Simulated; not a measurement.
# LiP, r2SCANh: a self-consistent calculation at fixed positions

Program: an electronic-structure code (development build), plane waves with its own PAW datasets. The cell is a known structure type with other elements put in, at an estimated volume. It was generated, and needn't be a real material.

## Input

Lengths are in Å, energies in eV and positions fractional. Keys for the starting density, mixing and convergence are left out.

```yaml
crystal:
  lattice:
    - [0.0, 2.201178, 2.201178]
    - [2.201178, 0.0, 2.201178]
    - [2.201178, 2.201178, 0.0]
  atoms:
    - { symbol: Li, position: [0.0, 0.0, 0.0] }
    - { symbol: P, position: [0.5, 0.5, 0.5] }
kpoints:
  mp_grid: { grid: [4, 4, 4], shift: [0, 0, 0] }
magnetization:
  spin_polarized: false
scf:
  occupations: { method: fermi_dirac }
hamiltonian:
  pseudopotentials: { kind: paw }
  xc: r2scanh
basis:
  ecutwfc: 500
```

## Result

The hybrid ran on the mesh above. Its free energy and density were then corrected to a 7×7×7 mesh, by adding the change that an r2SCAN run showed between the two meshes.

- Free energy: -962.7699 eV per cell, -481.3849 eV per atom (its zero depends on the PAW datasets)
- Valence electrons: 8
- k-points at the start of the run: 8
- Spin: not polarised

Electrons near each atom are the smooth valence density's integral over a sphere (radii in Å: Li 1.40, P 1.39). The spheres may overlap, only waves up to 11 Å⁻¹ are summed, and the values aren't ionic charges.

| Atom | Electrons |
|---|---|
| Li 1 | 4.32 |
| P 2 | 4.50 |

Long-wave Fourier components of the smooth valence density, as its integral over the cell times exp(-iG·r), in electrons:

| h k l | d, Å | Re | Im |
|---|---|---|---|
| 0 0 1 | 2.542 | 0.62 | 0.00 |
| 0 1 0 | 2.542 | 0.62 | 0.00 |
| 1 0 0 | 2.542 | 0.62 | 0.00 |
| 1 1 1 | 2.542 | 0.62 | 0.00 |
| 0 1 1 | 2.201 | 2.15 | 0.00 |
| 1 0 1 | 2.201 | 2.15 | 0.00 |
| 1 1 0 | 2.201 | 2.15 | 0.00 |
| 0 1 -1 | 1.556 | 1.11 | 0.00 |
| 1 0 -1 | 1.556 | 1.11 | 0.00 |
| 1 1 2 | 1.556 | 1.11 | 0.00 |
| 1 2 1 | 1.556 | 1.11 | 0.00 |
| 1 -1 0 | 1.556 | 1.11 | 0.00 |
| 2 1 1 | 1.556 | 1.11 | 0.00 |
| 0 1 2 | 1.327 | 1.31 | 0.00 |

This state isn't known to be the ground state.
